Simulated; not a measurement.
# Ir3Zr3Ge3, PBE: a self-consistent calculation at fixed positions

Program: an electronic-structure code (development build), plane waves with its own PAW datasets. The cell is a known structure type with other elements put in, then strained and with its atoms displaced. It was generated, and needn't be a real material.

## Input

Lengths are in Å, energies in eV and positions fractional. Keys for the starting density, mixing and convergence are left out.

```yaml
crystal:
  lattice:
    - [7.0992, -0.197386, -0.194915]
    - [-3.720542, 6.12058, 0.251509]
    - [-0.097484, 0.088966, 3.456458]
  atoms:
    - { symbol: Ir, position: [0.996247, 0.005799, 0.491932] }
    - { symbol: Zr, position: [0.602186, 0.985116, 0.555843] }
    - { symbol: Zr, position: [0.399609, 0.406821, 0.475783] }
    - { symbol: Zr, position: [0.008292, 0.605155, 0.467384] }
    - { symbol: Ge, position: [0.253623, 0.977404, 0.012224] }
    - { symbol: Ge, position: [0.719565, 0.711784, 0.00779] }
    - { symbol: Ge, position: [0.02567, 0.265617, 0.974387] }
    - { symbol: Ir, position: [0.349976, 0.694202, 0.004184] }
    - { symbol: Ir, position: [0.675865, 0.335095, 0.993969] }
kpoints:
  mp_grid: { grid: [3, 3, 5], shift: [0.5, 0.5, 0.0] }
magnetization:
  spin_polarized: false
scf:
  occupations: { method: fermi_dirac }
  lower_state_search: "off"
hamiltonian:
  pseudopotentials: { kind: paw }
  xc: pbe
basis:
  ecutwfc: 420
```

## Result

- Free energy: -61247.8730 eV per cell, -6805.3192 eV per atom (its zero depends on the PAW datasets)
- Energy extrapolated to zero smearing: -61247.8081 eV per cell
- Valence electrons: 129
- k-points at the start of the run: 23
- Spin: not polarised

Electrons near each atom are the smooth valence density's integral over a sphere (radii in Å: Ir 1.40, Zr 1.40, Ge 1.40). The spheres may overlap, only waves up to 11 Å⁻¹ are summed, and the values aren't ionic charges.

| Atom | Electrons |
|---|---|
| Ir 1 | 16.39 |
| Zr 2 | 10.39 |
| Zr 3 | 10.24 |
| Zr 4 | 10.24 |
| Ge 5 | 13.33 |
| Ge 6 | 13.40 |
| Ge 7 | 13.38 |
| Ir 8 | 16.52 |
| Ir 9 | 16.21 |

Long-wave Fourier components of the smooth valence density, as its integral over the cell times exp(-iG·r), in electrons:

| h k l | d, Å | Re | Im |
|---|---|---|---|
| 1 -1 0 | 6.252 | 4.21 | 1.69 |
| 0 1 0 | 6.009 | 4.20 | 3.61 |
| 1 0 0 | 5.963 | 3.14 | -1.04 |
| 1 -2 0 | 3.571 | 8.82 | -1.33 |
| 2 -1 0 | 3.542 | 14.9 | 6.91 |
| 0 0 1 | 3.449 | 22.4 | -0.17 |
| 1 1 0 | 3.409 | 13.7 | -14.3 |
| 2 -2 0 | 3.126 | 1.65 | 4.74 |
| 1 -1 -1 | 3.118 | -5.81 | 0.41 |
| 0 1 1 | 3.057 | -5.70 | 4.00 |
| 1 0 -1 | 3.013 | -7.21 | 0.35 |
| 0 2 0 | 3.005 | -1.73 | 2.52 |
| 2 0 0 | 2.981 | 0.78 | -4.94 |
| 1 0 1 | 2.959 | -11.8 | -1.61 |

This state isn't known to be the ground state.
